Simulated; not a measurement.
# Rb2ScCl6Na, LDA: a self-consistent calculation at fixed positions

Program: an electronic-structure code (development build), plane waves with its own PAW datasets. The cell is a known structure type with other elements put in, at an estimated volume. It was generated, and needn't be a real material.

## Input

Lengths are in Å, energies in eV and positions fractional. Keys for the starting density, mixing and convergence are left out.

```yaml
crystal:
  lattice:
    - [0.0, 5.031551, 5.031551]
    - [5.031551, 0.0, 5.031551]
    - [5.031551, 5.031551, 0.0]
  atoms:
    - { symbol: Rb, position: [0.25, 0.25, 0.25] }
    - { symbol: Rb, position: [0.75, 0.75, 0.75] }
    - { symbol: Sc, position: [0.0, 0.0, 0.0] }
    - { symbol: Cl, position: [0.7658, 0.2342, 0.2342] }
    - { symbol: Cl, position: [0.2342, 0.7658, 0.2342] }
    - { symbol: Cl, position: [0.2342, 0.7658, 0.7658] }
    - { symbol: Cl, position: [0.7658, 0.2342, 0.7658] }
    - { symbol: Cl, position: [0.2342, 0.2342, 0.7658] }
    - { symbol: Cl, position: [0.7658, 0.7658, 0.2342] }
    - { symbol: Na, position: [0.5, 0.5, 0.5] }
kpoints:
  mp_grid: { grid: [3, 3, 3], shift: [0.0, 0.0, 0.0] }
magnetization:
  spin_polarized: false
scf:
  occupations: { method: gaussian, width: 0.1125 }
  lower_state_search: "off"
hamiltonian:
  pseudopotentials: { kind: paw }
  xc: lda
basis:
  ecutwfc: 420
```

## Result

- Free energy: -16181.9666 eV per cell, -1618.1967 eV per atom (its zero depends on the PAW datasets)
- Energy extrapolated to zero smearing: -16181.9666 eV per cell
- Valence electrons: 80
- k-points at the start of the run: 4
- Spin: not polarised

Electrons near each atom are the smooth valence density's integral over a sphere (radii in Å: Rb 1.40, Sc 1.40, Cl 1.28, Na 1.40). The spheres may overlap, only waves up to 11 Å⁻¹ are summed, and the values aren't ionic charges.

| Atom | Electrons |
|---|---|
| Rb 1 | 7.42 |
| Rb 2 | 7.42 |
| Sc 3 | 10.07 |
| Cl 4 | 6.26 |
| Cl 5 | 6.26 |
| Cl 6 | 6.26 |
| Cl 7 | 6.26 |
| Cl 8 | 6.26 |
| Cl 9 | 6.26 |
| Na 10 | 8.38 |

Long-wave Fourier components of the smooth valence density, as its integral over the cell times exp(-iG·r), in electrons:

| h k l | d, Å | Re | Im |
|---|---|---|---|
| 0 0 1 | 5.810 | 4.57 | 0.00 |
| 0 1 0 | 5.810 | 4.57 | 0.00 |
| 1 0 0 | 5.810 | 4.57 | 0.00 |
| 1 1 1 | 5.810 | 4.57 | 0.00 |
| 0 1 1 | 5.032 | 14.7 | 0.00 |
| 1 0 1 | 5.032 | 14.7 | 0.00 |
| 1 1 0 | 5.032 | 14.7 | 0.00 |
| 1 2 1 | 3.558 | 15.9 | 0.00 |
| 2 1 1 | 3.558 | 15.9 | 0.00 |
| 0 1 -1 | 3.558 | 15.9 | 0.00 |
| 1 0 -1 | 3.558 | 15.9 | 0.00 |
| 1 1 2 | 3.558 | 15.9 | 0.00 |
| 1 -1 0 | 3.558 | 15.9 | 0.00 |
| 0 1 2 | 3.034 | -1.03 | 0.00 |

This state isn't known to be the ground state.
